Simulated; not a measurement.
# As4Cu2Ho2, PBE: a self-consistent calculation at fixed positions

Program: an electronic-structure code (development build), plane waves with its own PAW datasets. The cell is strained, with displaced atoms. It was generated, and needn't be a real material.

## Input

Lengths are in Å, energies in eV and positions fractional. Keys for the starting density, mixing and convergence are left out.

```yaml
crystal:
  lattice:
    - [3.851744, -0.030313, -0.059778]
    - [-0.030313, 3.99183, 0.030977]
    - [-0.151636, 0.078579, 9.711743]
  atoms:
    - { symbol: As, position: [0.706792, 0.255413, 0.010114] }
    - { symbol: As, position: [0.25162, 0.758101, 0.001221] }
    - { symbol: As, position: [0.238665, 0.241398, 0.67028] }
    - { symbol: As, position: [0.70822, 0.729228, 0.327222] }
    - { symbol: Cu, position: [0.739534, 0.2499, 0.503112] }
    - { symbol: Cu, position: [0.280592, 0.800307, 0.490363] }
    - { symbol: Ho, position: [0.264305, 0.245798, 0.24949] }
    - { symbol: Ho, position: [0.734708, 0.730589, 0.776965] }
kpoints:
  mp_grid: { grid: [5, 5, 2], shift: [0.5, 0.5, 0.5] }
magnetization:
  spin_polarized: false
scf:
  occupations: { method: fermi_dirac }
  lower_state_search: "off"
hamiltonian:
  pseudopotentials: { kind: paw }
  xc: pbe
basis:
  ecutwfc: 420
```

## Result

- Free energy: -55314.2931 eV per cell, -6914.2866 eV per atom (its zero depends on the PAW datasets)
- Energy extrapolated to zero smearing: -55313.6443 eV per cell
- Valence electrons: 140
- k-points at the start of the run: 25
- Spin: not polarised

Electrons near each atom are the smooth valence density's integral over a sphere (radii in Å: As 1.40, Cu 1.40, Ho 1.40). The spheres may overlap, only waves up to 11 Å⁻¹ are summed, and the values aren't ionic charges.

| Atom | Electrons |
|---|---|
| As 1 | 14.05 |
| As 2 | 14.05 |
| As 3 | 14.21 |
| As 4 | 14.29 |
| Cu 5 | 18.61 |
| Cu 6 | 18.65 |
| Ho 7 | 19.08 |
| Ho 8 | 19.00 |

Long-wave Fourier components of the smooth valence density, as its integral over the cell times exp(-iG·r), in electrons:

| h k l | d, Å | Re | Im |
|---|---|---|---|
| 0 0 1 | 9.707 | -18.4 | -2.17 |
| 0 0 2 | 4.854 | 11.3 | 5.03 |
| 0 1 0 | 3.991 | 2.82 | -1.02 |
| 1 0 0 | 3.850 | -12.5 | -0.55 |
| 0 1 1 | 3.712 | -14.6 | 2.88 |
| 0 1 -1 | 3.671 | 5.21 | 4.24 |
| 1 0 -1 | 3.617 | 12.9 | -1.47 |
| 1 0 1 | 3.542 | -9.43 | 5.65 |
| 0 0 3 | 3.236 | 4.89 | -1.74 |
| 0 1 2 | 3.106 | -18.8 | -1.64 |
| 1 0 -2 | 3.063 | 15.0 | 3.81 |
| 0 1 -2 | 3.060 | 31.3 | 1.44 |
| 1 0 2 | 2.972 | -20.5 | -2.54 |
| 1 -1 0 | 2.792 | -2.01 | -6.36 |

This state isn't known to be the ground state.
